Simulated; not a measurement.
# Cu4Bi4S8, PBE +U: a self-consistent calculation at fixed positions

Program: an electronic-structure code (development build), plane waves with its own PAW datasets. The cell is strained, with displaced atoms. It was generated, and needn't be a real material.

## Input

Lengths are in Å, energies in eV and positions fractional. Keys for the starting density, mixing and convergence are left out.

```yaml
crystal:
  lattice:
    - [6.179397, 0.017055, 0.052749]
    - [0.010875, 3.948866, 0.036068]
    - [0.125104, 0.134159, 14.473235]
  atoms:
    - { symbol: Cu, position: [0.739628, 0.74657, 0.169035], spin: 1.0 }
    - { symbol: Cu, position: [0.727405, 0.225532, 0.674334], spin: 1.0 }
    - { symbol: Cu, position: [0.243272, 0.761639, 0.331677], spin: 1.0 }
    - { symbol: Cu, position: [0.236434, 0.272662, 0.834613], spin: 1.0 }
    - { symbol: Bi, position: [0.21786, 0.221783, 0.07319] }
    - { symbol: Bi, position: [0.270451, 0.76303, 0.555857] }
    - { symbol: Bi, position: [0.722922, 0.232298, 0.440316] }
    - { symbol: Bi, position: [0.750518, 0.774811, 0.938093] }
    - { symbol: S, position: [0.655633, 0.246061, 0.097017] }
    - { symbol: S, position: [0.86861, 0.743201, 0.590914] }
    - { symbol: S, position: [0.156961, 0.235981, 0.395859] }
    - { symbol: S, position: [0.350669, 0.732692, 0.896279] }
    - { symbol: S, position: [0.127422, 0.750134, 0.187891] }
    - { symbol: S, position: [0.400881, 0.265984, 0.669844] }
    - { symbol: S, position: [0.624371, 0.738475, 0.323774] }
    - { symbol: S, position: [0.865054, 0.231588, 0.826495] }
kpoints:
  mp_grid: { grid: [3, 5, 2], shift: [0.0, 0.5, 0.5] }
magnetization:
  spin_polarized: true
scf:
  occupations: { method: fermi_dirac }
hamiltonian:
  pseudopotentials: { kind: paw }
  xc: pbe
  hubbard:
    projectors: all-electron-ortho-atomic
    sites: [{ species: Cu, l: d, u_eff: 6.25 }]
basis:
  ecutwfc: 420
```

## Result

- Free energy: -83304.7296 eV per cell, -5206.5456 eV per atom (its zero depends on the PAW datasets)
- Energy extrapolated to zero smearing: -83304.7266 eV per cell
- Valence electrons: 184
- k-points at the start of the run: 15
- Spin: collinear, with every site's spin moment under 0.01 μB

Electrons near each atom are the smooth valence density's integral over a sphere (radii in Å: Cu 1.40, Bi 1.40, S 1.32). The spheres may overlap, only waves up to 11 Å⁻¹ are summed, and the values aren't ionic charges.

| Atom | Electrons |
|---|---|
| Cu 1 | 18.72 |
| Cu 2 | 18.86 |
| Cu 3 | 18.96 |
| Cu 4 | 18.71 |
| Bi 5 | 12.67 |
| Bi 6 | 12.72 |
| Bi 7 | 12.65 |
| Bi 8 | 12.74 |
| S 9 | 5.34 |
| S 10 | 5.33 |
| S 11 | 5.38 |
| S 12 | 5.39 |
| S 13 | 5.41 |
| S 14 | 5.51 |
| S 15 | 5.35 |
| S 16 | 5.40 |

Long-wave Fourier components of the smooth valence density, as the integral over the cell of the density times exp(-iG·r), in electrons:

| h k l | d, Å | Re | Im |
|---|---|---|---|
| 0 0 1 | 14.470 | -0.47 | -1.65 |
| 0 0 2 | 7.235 | -7.32 | 1.26 |
| 1 0 0 | 6.179 | -3.02 | 0.42 |
| 1 0 1 | 5.718 | 1.02 | -0.41 |
| 1 0 -1 | 5.647 | 5.57 | 3.77 |
| 0 0 3 | 4.823 | -4.16 | -0.01 |
| 1 0 2 | 4.739 | 30.0 | 2.68 |
| 1 0 -2 | 4.659 | -29.8 | -3.05 |
| 0 1 0 | 3.948 | 5.86 | 0.42 |
| 1 0 3 | 3.834 | -5.78 | 1.78 |
| 0 1 1 | 3.827 | 43.7 | -2.16 |
| 0 1 -1 | 3.792 | -47.1 | 0.03 |
| 1 0 -3 | 3.771 | -9.93 | 2.16 |
| 0 0 4 | 3.618 | -42.1 | 0.77 |

This state isn't known to be the ground state.
